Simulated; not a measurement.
# Dy2Cl2O4H4, a composed functional: a self-consistent calculation at fixed positions

Program: an electronic-structure code (development build), plane waves with its own PAW datasets. The cell is a known structure type with other elements put in, at an estimated volume. It was generated, and needn't be a real material.

## Input

Lengths are in Å, energies in eV and positions fractional. Keys for the starting density, mixing and convergence are left out.

```yaml
crystal:
  lattice:
    - [6.329567, 0.0, 0.0]
    - [0.0, 3.647031, 0.0]
    - [-1.823179, 0.0, 6.441265]
  atoms:
    - { symbol: Dy, position: [0.28161, 0.25, 0.10881] }
    - { symbol: Dy, position: [0.71839, 0.75, 0.89119] }
    - { symbol: Cl, position: [0.2296, 0.75, 0.4254] }
    - { symbol: Cl, position: [0.7704, 0.25, 0.5746] }
    - { symbol: O, position: [0.1051, 0.75, 0.9081] }
    - { symbol: O, position: [0.8949, 0.25, 0.0919] }
    - { symbol: H, position: [0.1292, 0.75, 0.7668] }
    - { symbol: H, position: [0.8708, 0.25, 0.2332] }
    - { symbol: O, position: [0.5447, 0.75, 0.1597] }
    - { symbol: O, position: [0.4553, 0.25, 0.8403] }
    - { symbol: H, position: [0.6506, 0.75, 0.3008] }
    - { symbol: H, position: [0.3494, 0.25, 0.6992] }
kpoints:
  mp_grid: { grid: [3, 5, 3], shift: [0.5, 0.5, 0.0] }
magnetization:
  spin_polarized: false
scf:
  occupations: { method: cold, width: 0.0351 }
  lower_state_search: "off"
hamiltonian:
  pseudopotentials: { kind: paw }
  xc: { exchange: pbe, correlation: lyp }
basis:
  ecutwfc: 420
```

## Result

- Free energy: -25696.1164 eV per cell, -2141.3430 eV per atom (its zero depends on the PAW datasets)
- Energy extrapolated to zero smearing: -25696.1089 eV per cell
- Valence electrons: 82
- k-points at the start of the run: 15
- Spin: not polarised

Electrons near each atom are the smooth valence density's integral over a sphere (radii in Å: Dy 1.40, Cl 1.28, O 0.95, H 0.66). The spheres may overlap, only waves up to 11 Å⁻¹ are summed, and the values aren't ionic charges.

| Atom | Electrons |
|---|---|
| Dy 1 | 17.77 |
| Dy 2 | 17.77 |
| Cl 3 | 6.23 |
| Cl 4 | 6.23 |
| O 5 | 5.85 |
| O 6 | 5.85 |
| H 7 | 0.97 |
| H 8 | 0.97 |
| O 9 | 5.84 |
| O 10 | 5.84 |
| H 11 | 0.97 |
| H 12 | 0.97 |

Long-wave Fourier components of the smooth valence density, as its integral over the cell times exp(-iG·r), in electrons:

| h k l | d, Å | Re | Im |
|---|---|---|---|
| 0 0 1 | 6.441 | 31.6 | 0.00 |
| 1 0 0 | 6.090 | -7.03 | 0.00 |
| 1 0 -1 | 5.186 | 12.6 | 0.00 |
| 1 0 1 | 3.924 | -18.6 | 0.00 |
| 1 0 -2 | 3.234 | 17.9 | 0.00 |
| 0 0 2 | 3.221 | 7.89 | 0.00 |
| 0 1 1 | 3.174 | -10.3 | 0.00 |
| 0 1 -1 | 3.174 | 10.3 | 0.00 |
| 1 1 0 | 3.129 | -14.9 | 0.00 |
| 1 -1 0 | 3.129 | 14.9 | 0.00 |
| 2 0 -1 | 3.098 | -12.1 | 0.00 |
| 2 0 0 | 3.045 | -20.7 | 0.00 |
| 1 1 -1 | 2.983 | -12.6 | 0.00 |
| 1 -1 -1 | 2.983 | 12.6 | 0.00 |

This state isn't known to be the ground state.
